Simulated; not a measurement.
# Fe2In4S8, r2SCAN: a self-consistent calculation at fixed positions

Program: an electronic-structure code (development build), plane waves with its own PAW datasets. The cell is strained, with displaced atoms. It was generated, and needn't be a real material.

## Input

Lengths are in Å, energies in eV and positions fractional. Keys for the starting density, mixing and convergence are left out.

```yaml
crystal:
  lattice:
    - [-0.005408, 5.285697, 5.212123]
    - [4.957594, 0.05691, 5.149805]
    - [5.173939, 5.439724, -0.159435]
  atoms:
    - { symbol: Fe, position: [0.043015, 0.980445, 0.961905] }
    - { symbol: Fe, position: [0.305492, 0.22444, 0.237465] }
    - { symbol: In, position: [0.621371, 0.63354, 0.596906] }
    - { symbol: In, position: [0.124048, 0.605414, 0.617613] }
    - { symbol: In, position: [0.667513, 0.612092, 0.079975] }
    - { symbol: In, position: [0.597084, 0.085572, 0.668331] }
    - { symbol: S, position: [0.376303, 0.377792, 0.385242] }
    - { symbol: S, position: [0.457595, 0.823795, 0.828481] }
    - { symbol: S, position: [0.387677, 0.335347, 0.894201] }
    - { symbol: S, position: [0.828561, 0.383212, 0.869021] }
    - { symbol: S, position: [0.825011, 0.433685, 0.356611] }
    - { symbol: S, position: [0.902853, 0.833722, 0.863995] }
    - { symbol: S, position: [0.38267, 0.865788, 0.355519] }
    - { symbol: S, position: [0.866192, 0.823603, 0.418335] }
kpoints:
  mp_grid: { grid: [3, 3, 3], shift: [0.0, 0.5, 0.5] }
magnetization:
  spin_polarized: false
scf:
  occupations: { method: fermi_dirac, width: 0.0156 }
  lower_state_search: "off"
hamiltonian:
  pseudopotentials: { kind: paw }
  xc: r2scan
basis:
  ecutwfc: 500
```

## Result

- Free energy: -38664.0934 eV per cell, -2761.7210 eV per atom (its zero depends on the PAW datasets)
- Energy extrapolated to zero smearing: -38664.0894 eV per cell
- Valence electrons: 132
- k-points at the start of the run: 14
- Spin: not polarised

Electrons near each atom are the smooth valence density's integral over a sphere (radii in Å: Fe 1.40, In 1.40, S 1.32). The spheres may overlap, only waves up to 11 Å⁻¹ are summed, and the values aren't ionic charges.

| Atom | Electrons |
|---|---|
| Fe 1 | 15.19 |
| Fe 2 | 15.77 |
| In 3 | 12.03 |
| In 4 | 11.62 |
| In 5 | 11.78 |
| In 6 | 11.72 |
| S 7 | 5.49 |
| S 8 | 5.90 |
| S 9 | 5.48 |
| S 10 | 5.54 |
| S 11 | 5.50 |
| S 12 | 5.54 |
| S 13 | 5.48 |
| S 14 | 5.53 |

Long-wave Fourier components of the smooth valence density, as the integral over the cell of the density times exp(-iG·r), in electrons:

| h k l | d, Å | Re | Im |
|---|---|---|---|
| 0 0 1 | 6.230 | 0.89 | 8.26 |
| 1 0 0 | 5.992 | -9.22 | 2.30 |
| 1 1 1 | 5.980 | 2.61 | -1.64 |
| 0 1 0 | 5.889 | -2.28 | 7.52 |
| 1 0 1 | 5.330 | -1.26 | 4.01 |
| 1 1 0 | 5.256 | -10.6 | -0.37 |
| 0 1 1 | 5.062 | -1.97 | -0.02 |
| 0 1 -1 | 3.775 | 26.6 | -7.94 |
| 1 1 2 | 3.746 | 25.0 | 3.22 |
| 1 0 -1 | 3.726 | 23.8 | -3.72 |
| 2 1 1 | 3.711 | 23.2 | -6.21 |
| 1 -1 0 | 3.599 | 23.3 | -15.3 |
| 1 2 1 | 3.571 | 24.2 | 3.66 |
| 1 0 2 | 3.260 | 22.4 | 24.0 |

This state isn't known to be the ground state. Spin polarisation was switched off, and a magnetic state may lie much lower.
